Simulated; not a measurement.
# Se8Cm4, PBE: a self-consistent calculation at fixed positions

Program: an electronic-structure code (development build), plane waves with its own PAW datasets. The cell is strained, with displaced atoms. It was generated, and needn't be a real material.

## Input

Lengths are in Å, energies in eV and positions fractional. Keys for the starting density, mixing and convergence are left out.

```yaml
crystal:
  lattice:
    - [8.117074, -0.085895, -0.018152]
    - [-0.042948, 4.078877, 0.031539]
    - [-0.018544, 0.06444, 8.269356]
  atoms:
    - { symbol: Se, position: [0.993306, 0.922908, 0.994555] }
    - { symbol: Se, position: [0.501639, 0.990516, 0.997263] }
    - { symbol: Se, position: [0.231868, 0.508863, 0.981035] }
    - { symbol: Se, position: [0.731763, 0.442535, 0.017999] }
    - { symbol: Se, position: [0.232001, 0.989702, 0.638281] }
    - { symbol: Se, position: [0.711176, 0.956643, 0.635764] }
    - { symbol: Se, position: [0.008216, 0.511886, 0.350539] }
    - { symbol: Se, position: [0.510161, 0.563621, 0.373333] }
    - { symbol: Cm, position: [0.233252, 0.979163, 0.294717] }
    - { symbol: Cm, position: [0.748315, 0.999034, 0.281275] }
    - { symbol: Cm, position: [0.008754, 0.505675, 0.764051] }
    - { symbol: Cm, position: [0.502325, 0.480688, 0.732111] }
kpoints:
  mp_grid: { grid: [3, 5, 2], shift: [0.5, 0.0, 0.5] }
magnetization:
  spin_polarized: false
scf:
  occupations: { method: fermi_dirac }
  lower_state_search: "off"
hamiltonian:
  pseudopotentials: { kind: paw }
  xc: pbe
basis:
  ecutwfc: 420
```

## Result

- Free energy: -108527.3473 eV per cell, -9043.9456 eV per atom (its zero depends on the PAW datasets)
- Energy extrapolated to zero smearing: -108526.1471 eV per cell
- Valence electrons: 200
- k-points at the start of the run: 15
- Spin: not polarised

Electrons near each atom are the smooth valence density's integral over a sphere (radii in Å: Se 1.40, Cm 1.40). The spheres may overlap, only waves up to 11 Å⁻¹ are summed, and the values aren't ionic charges.

| Atom | Electrons |
|---|---|
| Se 1 | 15.11 |
| Se 2 | 14.98 |
| Se 3 | 15.11 |
| Se 4 | 15.02 |
| Se 5 | 15.09 |
| Se 6 | 15.12 |
| Se 7 | 15.14 |
| Se 8 | 15.10 |
| Cm 9 | 15.49 |
| Cm 10 | 15.53 |
| Cm 11 | 15.66 |
| Cm 12 | 15.54 |

Long-wave Fourier components of the smooth valence density, as its integral over the cell times exp(-iG·r), in electrons:

| h k l | d, Å | Re | Im |
|---|---|---|---|
| 0 0 1 | 8.269 | 12.8 | 1.61 |
| 1 0 0 | 8.116 | -0.45 | 0.05 |
| 1 0 -1 | 5.804 | 0.64 | 5.10 |
| 1 0 1 | 5.780 | 10.0 | -1.71 |
| 0 0 2 | 4.134 | -4.24 | 12.1 |
| 0 1 0 | 4.078 | -0.13 | 13.8 |
| 2 0 0 | 4.058 | 2.50 | -21.4 |
| 1 0 -2 | 3.690 | -11.3 | -6.61 |
| 0 1 1 | 3.680 | -3.45 | -12.6 |
| 1 0 2 | 3.678 | 2.72 | 8.10 |
| 1 -1 0 | 3.675 | -6.36 | -1.68 |
| 2 0 -1 | 3.649 | 1.65 | -6.27 |
| 2 0 1 | 3.637 | 8.32 | 12.9 |
| 0 1 -1 | 3.635 | -8.93 | 4.33 |

This state isn't known to be the ground state.
